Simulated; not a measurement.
# Bi4O8Br4Sr4, r2SCAN: a self-consistent calculation at fixed positions

Program: an electronic-structure code (development build), plane waves with its own PAW datasets. The cell is a slab in vacuum. It was generated, and needn't be a real material.

## Input

Lengths are in Å, energies in eV and positions fractional. Keys for the starting density, mixing and convergence are left out.

```yaml
crystal:
  lattice:
    - [5.587461, 0.0, 0.0]
    - [-0.045648, 5.680685, 0.0]
    - [0.0, 0.0, 20.259129]
  atoms:
    - { symbol: Bi, position: [0.771924, 0.641979, 0.156394] }
    - { symbol: Bi, position: [0.769557, 0.120544, 0.490912] }
    - { symbol: Bi, position: [0.261909, 0.624476, 0.270399] }
    - { symbol: Bi, position: [0.26666, 0.113736, 0.589154] }
    - { symbol: O, position: [0.030172, 0.903907, 0.207055] }
    - { symbol: O, position: [0.013916, 0.387958, 0.540962] }
    - { symbol: O, position: [0.50529, 0.406437, 0.214795] }
    - { symbol: O, position: [0.527357, 0.85779, 0.546931] }
    - { symbol: O, position: [0.008205, 0.419763, 0.212493] }
    - { symbol: O, position: [0.00835, 0.875644, 0.542566] }
    - { symbol: O, position: [0.484623, 0.926596, 0.214677] }
    - { symbol: O, position: [0.498229, 0.320782, 0.531964] }
    - { symbol: Br, position: [0.719536, 0.167416, 0.058111] }
    - { symbol: Br, position: [0.791105, 0.611131, 0.381853] }
    - { symbol: Br, position: [0.265195, 0.679326, 0.042331] }
    - { symbol: Br, position: [0.255478, 0.09574, 0.367893] }
    - { symbol: Sr, position: [0.779148, 0.130778, 0.285175] }
    - { symbol: Sr, position: [0.791715, 0.614754, 0.612493] }
    - { symbol: Sr, position: [0.272611, 0.152805, 0.139603] }
    - { symbol: Sr, position: [0.272222, 0.623189, 0.478076] }
kpoints:
  mp_grid: { grid: [3, 3, 1], shift: [0.5, 0.0, 0.0] }
magnetization:
  spin_polarized: false
scf:
  occupations: { method: fermi_dirac }
  lower_state_search: "off"
hamiltonian:
  pseudopotentials: { kind: paw }
  xc: r2scan
basis:
  ecutwfc: 500
```

## Result

- Free energy: -79599.8169 eV per cell, -3979.9908 eV per atom (its zero depends on the PAW datasets)
- Energy extrapolated to zero smearing: -79599.6751 eV per cell
- Valence electrons: 176
- k-points at the start of the run: 5
- Spin: not polarised

Electrons near each atom are the smooth valence density's integral over a sphere (radii in Å: Bi 1.40, O 0.95, Br 1.40, Sr 1.40). The spheres may overlap, only waves up to 11 Å⁻¹ are summed, and the values aren't ionic charges.

| Atom | Electrons |
|---|---|
| Bi 1 | 12.60 |
| Bi 2 | 12.80 |
| Bi 3 | 12.73 |
| Bi 4 | 12.86 |
| O 5 | 5.62 |
| O 6 | 5.71 |
| O 7 | 5.67 |
| O 8 | 5.70 |
| O 9 | 5.71 |
| O 10 | 5.73 |
| O 11 | 5.59 |
| O 12 | 5.78 |
| Br 13 | 6.05 |
| Br 14 | 6.11 |
| Br 15 | 6.00 |
| Br 16 | 6.12 |
| Sr 17 | 8.05 |
| Sr 18 | 8.11 |
| Sr 19 | 8.12 |
| Sr 20 | 8.13 |

Long-wave Fourier components of the smooth valence density, as the integral over the cell of the density times exp(-iG·r), in electrons:

| h k l | d, Å | Re | Im |
|---|---|---|---|
| 0 0 1 | 20.259 | -47.7 | -63.3 |
| 0 0 2 | 10.130 | 11.7 | -48.7 |
| 0 0 3 | 6.753 | -40.7 | 41.9 |
| 0 1 0 | 5.681 | 1.80 | 0.35 |
| 1 0 0 | 5.587 | 1.70 | -2.52 |
| 0 1 1 | 5.470 | -1.98 | 14.6 |
| 0 1 -1 | 5.470 | -14.3 | 0.23 |
| 1 0 1 | 5.386 | -3.70 | 0.61 |
| 1 0 -1 | 5.386 | -2.07 | 1.16 |
| 0 0 4 | 5.065 | 20.4 | -15.9 |
| 0 1 2 | 4.955 | 10.9 | -11.8 |
| 0 1 -2 | 4.955 | 11.2 | -7.99 |
| 1 0 2 | 4.892 | -0.52 | 4.32 |
| 1 0 -2 | 4.892 | -1.81 | 3.83 |

This state isn't known to be the ground state.
